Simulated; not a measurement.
# Sr3Cr2O8, revPBE +U: a self-consistent calculation at fixed positions

Program: an electronic-structure code (development build), plane waves with its own PAW datasets. The cell matches entry 2002131 of the Crystallography Open Database, at 0.998 times its volume per atom.

## Input

Lengths are in Å, energies in eV and positions fractional. Keys for the starting density, mixing and convergence are left out.

```yaml
crystal:
  lattice:
    - [2.7794188, 1.60469709, 6.73649763]
    - [-2.7794188, 1.60469709, 6.73649763]
    - [0.0, -3.20939418, 6.73649763]
  atoms:
    - { symbol: Sr, position: [0.0, 0.0, 0.0] }
    - { symbol: Sr, position: [0.203, 0.203, 0.203] }
    - { symbol: Sr, position: [0.797, 0.797, 0.797] }
    - { symbol: Cr, position: [0.405, 0.405, 0.405], spin: 3.0 }
    - { symbol: Cr, position: [0.595, 0.595, 0.595], spin: 3.0 }
    - { symbol: O, position: [0.323, 0.323, 0.323] }
    - { symbol: O, position: [0.677, 0.677, 0.677] }
    - { symbol: O, position: [0.733, 0.225, 0.733] }
    - { symbol: O, position: [0.733, 0.733, 0.225] }
    - { symbol: O, position: [0.225, 0.733, 0.733] }
    - { symbol: O, position: [0.267, 0.775, 0.267] }
    - { symbol: O, position: [0.775, 0.267, 0.267] }
    - { symbol: O, position: [0.267, 0.267, 0.775] }
kpoints:
  mp_grid: { grid: [4, 4, 4], shift: [0.0, 0.0, 0.0] }
magnetization:
  spin_polarized: true
scf:
  occupations: { method: fermi_dirac, width: 0.1337 }
hamiltonian:
  pseudopotentials: { kind: paw }
  xc: revpbe
  hubbard:
    projectors: all-electron-ortho-atomic
    sites: [{ species: Cr, l: d, u_eff: 6.19 }]
basis:
  ecutwfc: 420
```

## Result

- Free energy: -21957.9286 eV per cell, -1689.0714 eV per atom (its zero depends on the PAW datasets)
- Energy extrapolated to zero smearing: -21957.8778 eV per cell
- Valence electrons: 106
- k-points at the start of the run: 36 (the crystal's symmetry wasn't imposed)
- Spin: collinear
- Total spin moment of the cell: about 2.0 μB

Electrons near each atom are the smooth valence density's integral over a sphere (radii in Å: Sr 1.40, Cr 1.40, O 0.95). The spheres may overlap, only waves up to 11 Å⁻¹ are summed, and the values aren't ionic charges. The spin moments are the program's own, from other spheres that don't overlap.

| Atom | Electrons | Spin moment, μB |
|---|---|---|
| Sr 1 | 8.02 | 0.00 |
| Sr 2 | 8.07 | 0.00 |
| Sr 3 | 8.07 | 0.00 |
| Cr 4 | 15.77 | 1.08 |
| Cr 5 | 15.77 | 1.08 |
| O 6 | 5.74 | -0.09 |
| O 7 | 5.74 | -0.09 |
| O 8 | 5.70 | -0.11 |
| O 9 | 5.70 | -0.09 |
| O 10 | 5.69 | -0.11 |
| O 11 | 5.70 | -0.11 |
| O 12 | 5.70 | -0.09 |
| O 13 | 5.69 | -0.11 |

Long-wave Fourier components of the smooth valence density, as its integral over the cell times exp(-iG·r), in electrons:

| h k l | d, Å | Re | Im |
|---|---|---|---|
| 1 1 1 | 6.737 | -0.32 | 0.00 |
| 0 1 0 | 4.683 | -13.3 | 0.00 |
| 1 0 0 | 4.683 | -13.3 | 0.02 |
| 0 0 1 | 4.683 | -13.3 | -0.02 |
| 0 1 1 | 4.346 | 7.54 | 0.01 |
| 1 0 1 | 4.346 | 7.54 | 0.00 |
| 1 1 0 | 4.346 | 7.54 | -0.01 |
| 1 2 1 | 3.485 | -16.5 | 0.00 |
| 2 1 1 | 3.485 | -16.5 | -0.05 |
| 1 1 2 | 3.485 | -16.5 | 0.05 |
| 2 2 2 | 3.368 | -22.9 | 0.00 |
| 1 2 2 | 3.095 | 20.1 | 0.01 |
| 2 1 2 | 3.095 | 20.1 | 0.00 |
| 2 2 1 | 3.095 | 20.1 | -0.01 |

This state isn't known to be the ground state.
